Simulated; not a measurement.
# Ni4O4Cl4, r2SCAN +U: a self-consistent calculation at fixed positions

Program: an electronic-structure code (development build), plane waves with its own PAW datasets. The cell is a known structure type with other elements put in, at an estimated volume. It was generated, and needn't be a real material.

## Input

Lengths are in Å, energies in eV and positions fractional. Keys for the starting density, mixing and convergence are left out.

```yaml
crystal:
  lattice:
    - [7.12434677, 0.0, 0.0]
    - [0.0, 3.55233303, 0.0]
    - [0.0, 0.0, 7.54747677]
  atoms:
    - { symbol: Ni, position: [0.0, 0.5, 0.07] }
    - { symbol: Ni, position: [0.5, 0.5, 0.07] }
    - { symbol: Ni, position: [0.25, 0.0, 0.93] }
    - { symbol: Ni, position: [0.75, 0.0, 0.93] }
    - { symbol: O, position: [0.0, 0.0, 0.94] }
    - { symbol: O, position: [0.5, 0.0, 0.94] }
    - { symbol: O, position: [0.25, 0.5, 0.06] }
    - { symbol: O, position: [0.75, 0.5, 0.06] }
    - { symbol: Cl, position: [0.0, 0.0, 0.3] }
    - { symbol: Cl, position: [0.5, 0.0, 0.3] }
    - { symbol: Cl, position: [0.25, 0.5, 0.7] }
    - { symbol: Cl, position: [0.75, 0.5, 0.7] }
kpoints:
  mp_grid: { grid: [3, 5, 3], shift: [0.5, 0.5, 0.5] }
magnetization:
  spin_polarized: true
scf:
  occupations: { method: fermi_dirac }
hamiltonian:
  pseudopotentials: { kind: paw }
  xc: r2scan
  hubbard:
    projectors: all-electron-ortho-atomic
    sites: [{ species: Ni, l: d, u_eff: 4.29 }]
basis:
  ecutwfc: 500
```

## Result

- Free energy: -29980.8977 eV per cell, -2498.4081 eV per atom (its zero depends on the PAW datasets)
- Energy extrapolated to zero smearing: -29980.7592 eV per cell
- Valence electrons: 124
- k-points at the start of the run: 12
- Spin: collinear
- Total spin moment of the cell: about 4.1 μB

Electrons near each atom are the smooth valence density's integral over a sphere (radii in Å: Ni 1.38, O 0.95, Cl 1.28). The spheres may overlap, only waves up to 11 Å⁻¹ are summed, and the values aren't ionic charges. The spin moments are the program's own, from other spheres that don't overlap.

| Atom | Electrons | Spin moment, μB |
|---|---|---|
| Ni 1 | 18.36 | 1.37 |
| Ni 2 | 18.36 | 1.37 |
| Ni 3 | 18.36 | 1.37 |
| Ni 4 | 18.36 | 1.37 |
| O 5 | 5.81 | -0.23 |
| O 6 | 5.81 | -0.23 |
| O 7 | 5.81 | -0.23 |
| O 8 | 5.81 | -0.23 |
| Cl 9 | 6.12 | -0.18 |
| Cl 10 | 6.12 | -0.18 |
| Cl 11 | 6.12 | -0.18 |
| Cl 12 | 6.12 | -0.18 |

Long-wave Fourier components of the smooth valence density, as its integral over the cell times exp(-iG·r), in electrons:

| h k l | d, Å | Re | Im |
|---|---|---|---|
| 0 0 1 | 7.548 | 74.7 | 0.00 |
| 0 0 2 | 3.774 | 37.1 | 0.00 |
| 2 0 1 | 3.221 | 0.00 | -31.0 |
| 2 0 -1 | 3.221 | 0.00 | 31.0 |
| 0 1 1 | 3.214 | 0.00 | 15.8 |
| 0 1 -1 | 3.214 | 0.00 | -15.8 |
| 2 0 2 | 2.590 | 0.00 | -21.2 |
| 2 0 -2 | 2.590 | 0.00 | 21.2 |
| 0 1 2 | 2.587 | 0.00 | 55.5 |
| 0 1 -2 | 2.587 | 0.00 | -55.5 |
| 0 0 3 | 2.516 | 27.2 | 0.00 |
| 2 1 0 | 2.515 | -23.1 | 0.00 |
| 2 -1 0 | 2.515 | -23.1 | 0.00 |
| 2 1 1 | 2.386 | -31.7 | 0.00 |

This state isn't known to be the ground state.
